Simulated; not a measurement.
# AuC2N2Se2, r2SCAN: a self-consistent calculation at fixed positions

Program: an electronic-structure code (development build), plane waves with its own PAW datasets. The cell is a known structure type with other elements put in, at an estimated volume, with no exact symmetry. It was generated, and needn't be a real material.

## Input

Lengths are in Å, energies in eV and positions fractional. Keys for the starting density, mixing and convergence are left out.

```yaml
crystal:
  lattice:
    - [4.09565092, -0.04741003, -0.04677985]
    - [1.67391432, 5.46392129, -0.05084032]
    - [0.46079015, 1.12648336, 6.28604918]
  atoms:
    - { symbol: Au, position: [0.002685, 0.01137, 0.014298] }
    - { symbol: C, position: [0.212397, 0.528849, 0.776665] }
    - { symbol: C, position: [0.751937, 0.481729, 0.216205] }
    - { symbol: "N", position: [0.93737, 0.275076, 0.138951] }
    - { symbol: "N", position: [0.147867, 0.720047, 0.858819] }
    - { symbol: Se, position: [0.328611, 0.232801, 0.723045] }
    - { symbol: Se, position: [0.653148, 0.819771, 0.278661] }
kpoints:
  mp_grid: { grid: [5, 4, 3], shift: [0.5, 0.0, 0.5] }
magnetization:
  spin_polarized: false
scf:
  occupations: { method: cold, width: 0.0337 }
  lower_state_search: "off"
hamiltonian:
  pseudopotentials: { kind: paw }
  xc: r2scan
basis:
  ecutwfc: 500
```

## Result

- Free energy: -25385.9406 eV per cell, -3626.5629 eV per atom (its zero depends on the PAW datasets)
- Energy extrapolated to zero smearing: -25385.9400 eV per cell
- Valence electrons: 69
- k-points at the start of the run: 31
- Spin: not polarised

Electrons near each atom are the smooth valence density's integral over a sphere (radii in Å: Au 1.40, C 1.06, N 1.02, Se 1.40). The spheres may overlap, only waves up to 11 Å⁻¹ are summed, and the values aren't ionic charges.

| Atom | Electrons |
|---|---|
| Au 1 | 18.45 |
| C 2 | 4.53 |
| C 3 | 3.87 |
| N 4 | 5.22 |
| N 5 | 5.22 |
| Se 6 | 15.41 |
| Se 7 | 15.04 |

Long-wave Fourier components of the smooth valence density, as its integral over the cell times exp(-iG·r), in electrons:

| h k l | d, Å | Re | Im |
|---|---|---|---|
| 0 0 1 | 6.297 | 18.8 | -1.37 |
| 0 1 0 | 5.402 | 15.4 | -2.19 |
| 0 1 1 | 4.498 | 29.0 | -6.56 |
| 1 0 0 | 3.930 | 7.69 | -2.62 |
| 0 1 -1 | 3.792 | -5.64 | 4.24 |
| 1 1 0 | 3.701 | -6.13 | 0.49 |
| 1 1 1 | 3.381 | 2.66 | -1.77 |
| 1 0 1 | 3.346 | 45.3 | -1.41 |
| 1 0 -1 | 3.322 | -8.98 | -0.61 |
| 0 0 2 | 3.149 | -14.5 | -2.13 |
| 1 1 -1 | 3.030 | 31.9 | -2.34 |
| 0 1 2 | 2.949 | -3.56 | -0.90 |
| 1 -1 0 | 2.828 | 19.3 | 4.91 |
| 0 2 0 | 2.701 | -8.12 | 3.71 |

This state isn't known to be the ground state.
